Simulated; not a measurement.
# Ag2NMn3ZnF3, a composed functional: a self-consistent calculation at fixed positions

Program: an electronic-structure code (development build), plane waves with its own PAW datasets. The cell is a stack of two films. It was generated, and needn't be a real material.

## Input

Lengths are in Å, energies in eV and positions fractional. Keys for the starting density, mixing and convergence are left out.

```yaml
crystal:
  lattice:
    - [3.935846, -0.011787, 0.015984]
    - [-0.011787, 3.994312, -0.018914]
    - [0.034409, -0.040716, 8.509678]
  atoms:
    - { symbol: Ag, position: [0.340445, 0.052452, 0.097812] }
    - { symbol: "N", position: [0.850931, 0.585665, 0.361713] }
    - { symbol: Mn, position: [0.297489, 0.545702, 0.369055], spin: 4.5 }
    - { symbol: Mn, position: [0.835487, 0.052499, 0.362557], spin: 4.5 }
    - { symbol: Mn, position: [0.850931, 0.570837, 0.115137], spin: 4.5 }
    - { symbol: Zn, position: [0.976012, 0.934166, 0.644994] }
    - { symbol: Ag, position: [0.466797, 0.409235, 0.870172] }
    - { symbol: F, position: [0.471614, 0.924946, 0.64071] }
    - { symbol: F, position: [0.984503, 0.412483, 0.64298] }
    - { symbol: F, position: [0.957896, 0.902178, 0.858808] }
kpoints:
  mp_grid: { grid: [5, 5, 2], shift: [0.5, 0.0, 0.5] }
magnetization:
  spin_polarized: true
scf:
  occupations: { method: fermi_dirac }
hamiltonian:
  pseudopotentials: { kind: paw }
  xc: { exchange: r2scan, correlation: pbesol }
basis:
  ecutwfc: 500
```

## Result

- Free energy: -33099.4667 eV per cell, -3309.9467 eV per atom (its zero depends on the PAW datasets)
- Energy extrapolated to zero smearing: -33099.4263 eV per cell
- Valence electrons: 121
- k-points at the start of the run: 25
- Spin: collinear
- Total spin moment of the cell: about 4.5 μB

Electrons near each atom are the smooth valence density's integral over a sphere (radii in Å: Ag 1.40, N 1.02, Mn 1.40, Zn 1.40, F 0.96). The spheres may overlap, only waves up to 11 Å⁻¹ are summed, and the values aren't ionic charges. The spin moments are the program's own, from other spheres that don't overlap.

| Atom | Electrons | Spin moment, μB |
|---|---|---|
| Ag 1 | 18.20 | 0.04 |
| N 2 | 5.17 | -0.01 |
| Mn 3 | 14.69 | -3.11 |
| Mn 4 | 14.61 | 3.23 |
| Mn 5 | 14.11 | 3.81 |
| Zn 6 | 12.10 | 0.02 |
| Ag 7 | 17.98 | 0.02 |
| F 8 | 6.77 | 0.01 |
| F 9 | 6.78 | 0.01 |
| F 10 | 6.77 | 0.01 |

Long-wave Fourier components of the smooth valence density, as its integral over the cell times exp(-iG·r), in electrons:

| h k l | d, Å | Re | Im |
|---|---|---|---|
| 0 0 1 | 8.509 | 4.50 | -6.66 |
| 0 0 2 | 4.255 | -4.13 | 1.58 |
| 0 1 0 | 3.994 | 1.19 | 0.78 |
| 1 0 0 | 3.936 | 4.88 | -1.38 |
| 0 1 -1 | 3.629 | -6.68 | -9.61 |
| 0 1 1 | 3.603 | -2.63 | -3.12 |
| 1 0 1 | 3.583 | -14.5 | -7.61 |
| 1 0 -1 | 3.561 | -16.8 | -3.28 |
| 0 1 -2 | 2.926 | -5.34 | 16.9 |
| 1 0 2 | 2.901 | -6.35 | -14.3 |
| 0 1 2 | 2.898 | 5.99 | -20.3 |
| 1 0 -2 | 2.878 | -3.66 | 6.46 |
| 0 0 3 | 2.836 | 13.3 | -14.5 |
| 1 -1 0 | 2.812 | 11.4 | -9.42 |

This state isn't known to be the ground state.
